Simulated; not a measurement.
# Ti2O4, LDA +U with spin-orbit coupling: a self-consistent calculation at fixed positions

Program: an electronic-structure code (development build), plane waves with its own PAW datasets. The cell is strained, with displaced atoms. It was generated, and needn't be a real material.

## Input

Lengths are in Å, energies in eV and positions fractional. Keys for the starting density, mixing and convergence are left out.

```yaml
crystal:
  lattice:
    - [-1.9381427, 1.83586948, 4.75292048]
    - [1.93257803, -1.93059061, 4.78835806]
    - [1.89001699, 1.88246489, -4.79056989]
  atoms:
    - { symbol: Ti, position: [0.00865262, 0.999815, 0.00475431], spin: 1, spin_axis: [0.34469, 0.34332, -0.87368] }
    - { symbol: Ti, position: [0.75307454, 0.25659394, 0.50568237], spin: 1, spin_axis: [0.34469, 0.34332, -0.87368] }
    - { symbol: O, position: [0.16729546, 0.17896908, 0.99505553] }
    - { symbol: O, position: [0.9282612, 0.42355535, 0.49542881] }
    - { symbol: O, position: [0.57291531, 0.07448455, 0.49637886] }
    - { symbol: O, position: [0.83023877, 0.82909055, 0.01478953] }
kpoints:
  mp_grid: { grid: [5, 5, 7], shift: [0.5, 0.5, 0.0] }
magnetization:
  noncollinear: true
  spin_orbit: true
scf:
  occupations: { method: fermi_dirac }
hamiltonian:
  pseudopotentials: { kind: paw_fr }
  xc: lda
  hubbard:
    projectors: all-electron-ortho-atomic
    sites: [{ species: Ti, l: d, u: 6.48, j: 0.52 }]
basis:
  ecutwfc: 420
```

## Result

- Free energy: -7115.8383 eV per cell, -1185.9730 eV per atom (its zero depends on the PAW datasets)
- Energy extrapolated to zero smearing: -7115.8383 eV per cell
- Valence electrons: 48
- k-points at the start of the run: 175
- Spin: spinor wavefunctions, with every site's spin moment under 0.01 μB

Electrons near each atom are the smooth valence density's integral over a sphere (radii in Å: Ti 1.40, O 0.95). The spheres may overlap, only waves up to 11 Å⁻¹ are summed, and the values aren't ionic charges.

| Atom | Electrons |
|---|---|
| Ti 1 | 13.01 |
| Ti 2 | 13.02 |
| O 3 | 5.97 |
| O 4 | 5.92 |
| O 5 | 5.96 |
| O 6 | 5.90 |

Eigenvalues of the Hubbard occupation matrices (spin and orbital together):

- Ti 1 3d: 0.10 0.10 0.19 0.19 0.19 0.19 0.25 0.25 0.35 0.35
- Ti 2 3d: 0.10 0.10 0.18 0.18 0.19 0.19 0.25 0.25 0.35 0.35

Long-wave Fourier components of the smooth valence density, as its integral over the cell times exp(-iG·r), in electrons:

| h k l | d, Å | Re | Im |
|---|---|---|---|
| 1 1 -1 | 4.770 | -0.04 | -0.22 |
| 1 0 -1 | 3.550 | 12.3 | -12.3 |
| 0 1 0 | 3.546 | 12.2 | -12.6 |
| 0 1 -1 | 3.487 | 11.9 | 12.6 |
| 1 0 0 | 3.440 | 12.8 | 11.7 |
| 1 -1 0 | 2.699 | -0.02 | -0.17 |
| 0 0 1 | 2.631 | -0.02 | -0.44 |
| 2 1 -2 | 2.446 | -2.04 | -2.38 |
| 1 2 -1 | 2.442 | -1.47 | -1.79 |
| 1 2 -2 | 2.441 | -1.49 | 1.64 |
| 2 1 -1 | 2.393 | -1.83 | 1.08 |
| 2 2 -2 | 2.385 | 7.32 | -0.51 |
| 0 2 -1 | 2.363 | 2.41 | 0.07 |
| 2 0 -1 | 2.336 | 2.62 | -0.52 |

This state isn't known to be the ground state.
